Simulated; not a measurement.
# GeB2C3SiI5H3, r2SCAN: a self-consistent calculation at fixed positions

Program: an electronic-structure code (development build), plane waves with its own PAW datasets. The system is an isolated atom, molecule or cluster in a periodic box.

## Input

Lengths are in Å, energies in eV and positions fractional. Keys for the starting density, mixing and convergence are left out.

```yaml
crystal:
  lattice:
    - [14.798628, 0.0, 0.0]
    - [0.0, 15.967366, 0.0]
    - [0.0, 0.0, 15.267373]
  atoms:
    - { symbol: Ge, position: [0.424006545, 0.428776311, 0.383085378] }
    - { symbol: B, position: [0.516727271, 0.468506994, 0.471576336] }
    - { symbol: C, position: [0.503993427, 0.557528813, 0.518499238] }
    - { symbol: C, position: [0.563088233, 0.618582599, 0.501523996] }
    - { symbol: Si, position: [0.63117015, 0.40921358, 0.488839509] }
    - { symbol: B, position: [0.418735787, 0.570405771, 0.583336959] }
    - { symbol: C, position: [0.354020783, 0.3943539, 0.318778887] }
    - { symbol: I, position: [0.552972501, 0.739432702, 0.55918369] }
    - { symbol: H, position: [0.617669823, 0.604990395, 0.457154927] }
    - { symbol: I, position: [0.599439503, 0.260567298, 0.530007326] }
    - { symbol: H, position: [0.681250732, 0.449499184, 0.555077613] }
    - { symbol: I, position: [0.718854105, 0.410376333, 0.347711677] }
    - { symbol: I, position: [0.435773205, 0.556471485, 0.727485956] }
    - { symbol: I, position: [0.281145895, 0.599625097, 0.530602657] }
    - { symbol: H, position: [0.302466394, 0.376362799, 0.272514044] }
kpoints:
  mp_grid: { grid: [1, 1, 1], shift: [0.0, 0.0, 0.0] }
magnetization:
  spin_polarized: false
scf:
  occupations: { method: fermi_dirac, width: 0.0175 }
  lower_state_search: "off"
hamiltonian:
  pseudopotentials: { kind: paw }
  xc: r2scan
basis:
  ecutwfc: 500
```

## Result

- Free energy: -43691.1284 eV per cell, -2912.7419 eV per atom (its zero depends on the PAW datasets)
- Energy extrapolated to zero smearing: -43691.1284 eV per cell
- Valence electrons: 124
- k-points at the start of the run: 1
- Spin: not polarised

Electrons near each atom are the smooth valence density's integral over a sphere (radii in Å: Ge 1.40, B 1.15, C 1.06, Si 1.40, I 1.40, H 0.66). The spheres may overlap, only waves up to 11 Å⁻¹ are summed, and the values aren't ionic charges.

| Atom | Electrons |
|---|---|
| Ge 1 | 13.89 |
| B 2 | 3.01 |
| C 3 | 4.48 |
| C 4 | 4.35 |
| Si 5 | 3.74 |
| B 6 | 2.75 |
| C 7 | 4.23 |
| I 8 | 15.11 |
| H 9 | 0.88 |
| I 10 | 15.10 |
| H 11 | 0.77 |
| I 12 | 15.09 |
| I 13 | 15.09 |
| I 14 | 15.09 |
| H 15 | 0.85 |

Long-wave Fourier components of the smooth valence density, as its integral over the cell times exp(-iG·r), in electrons:

| h k l | d, Å | Re | Im |
|---|---|---|---|
| 0 1 0 | 15.967 | -78.4 | 0.47 |
| 0 0 1 | 15.267 | -90.7 | 2.61 |
| 1 0 0 | 14.799 | -82.2 | 2.98 |
| 0 1 1 | 11.035 | 26.4 | 1.90 |
| 0 1 -1 | 11.035 | 76.2 | -5.11 |
| 1 1 0 | 10.854 | 68.0 | 5.52 |
| 1 -1 0 | 10.854 | 28.1 | 13.2 |
| 1 0 1 | 10.626 | 71.1 | -16.8 |
| 1 0 -1 | 10.626 | 48.1 | 5.64 |
| 1 1 1 | 8.846 | -43.2 | 1.02 |
| 1 1 -1 | 8.846 | -48.3 | -10.3 |
| 1 -1 1 | 8.846 | -41.5 | -4.76 |
| 1 -1 -1 | 8.846 | 14.9 | -10.6 |
| 0 2 0 | 7.984 | 11.0 | -0.60 |

This state isn't known to be the ground state.
